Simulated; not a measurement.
# CaPt3Al2, PBE: a self-consistent calculation at fixed positions

Program: an electronic-structure code (development build), plane waves with its own PAW datasets. The cell is a known structure type with other elements put in, then strained and with its atoms displaced. It was generated, and needn't be a real material.

## Input

Lengths are in Å, energies in eV and positions fractional. Keys for the starting density, mixing and convergence are left out.

```yaml
crystal:
  lattice:
    - [5.397321, -0.096901, -0.019168]
    - [-2.782579, 4.833997, -0.021231]
    - [-0.01318, -0.024467, 3.827655]
  atoms:
    - { symbol: Ca, position: [0.986854, 0.987387, 0.986981] }
    - { symbol: Pt, position: [0.507568, 0.011602, 0.532762] }
    - { symbol: Pt, position: [0.47673, 0.488275, 0.427699] }
    - { symbol: Pt, position: [0.033116, 0.505376, 0.516304] }
    - { symbol: Al, position: [0.66693, 0.295031, 0.950277] }
    - { symbol: Al, position: [0.334426, 0.643104, 0.991376] }
kpoints:
  mp_grid: { grid: [4, 4, 5], shift: [0.5, 0.0, 0.0] }
magnetization:
  spin_polarized: false
scf:
  occupations: { method: gaussian, width: 0.1129 }
  lower_state_search: "off"
hamiltonian:
  pseudopotentials: { kind: paw }
  xc: pbe
basis:
  ecutwfc: 420
```

## Result

- Free energy: -40464.6210 eV per cell, -6744.1035 eV per atom (its zero depends on the PAW datasets)
- Energy extrapolated to zero smearing: -40464.6147 eV per cell
- Valence electrons: 70
- k-points at the start of the run: 40
- Spin: not polarised

Electrons near each atom are the smooth valence density's integral over a sphere (radii in Å: Ca 1.40, Pt 1.40, Al 1.40). The spheres may overlap, only waves up to 11 Å⁻¹ are summed, and the values aren't ionic charges.

| Atom | Electrons |
|---|---|
| Ca 1 | 8.49 |
| Pt 2 | 17.39 |
| Pt 3 | 17.36 |
| Pt 4 | 17.44 |
| Al 5 | 3.16 |
| Al 6 | 3.21 |

Long-wave Fourier components of the smooth valence density, as its integral over the cell times exp(-iG·r), in electrons:

| h k l | d, Å | Re | Im |
|---|---|---|---|
| 0 1 0 | 4.783 | -8.49 | -1.35 |
| 1 -1 0 | 4.772 | -8.52 | 3.60 |
| 1 0 0 | 4.629 | -8.66 | -3.78 |
| 0 0 1 | 3.827 | -28.7 | -0.72 |
| 0 1 -1 | 3.007 | 15.1 | -4.83 |
| 1 -1 1 | 2.986 | 16.8 | -10.0 |
| 1 -1 -1 | 2.986 | 16.2 | 5.73 |
| 0 1 1 | 2.970 | 14.8 | 7.78 |
| 1 0 -1 | 2.968 | 15.3 | -0.39 |
| 1 0 1 | 2.932 | 13.7 | 7.38 |
| 1 -2 0 | 2.789 | -4.37 | -3.18 |
| 1 1 0 | 2.703 | -4.13 | 6.67 |
| 2 -1 0 | 2.697 | -3.25 | 1.59 |
| 0 2 0 | 2.392 | 29.3 | -0.03 |

This state isn't known to be the ground state.
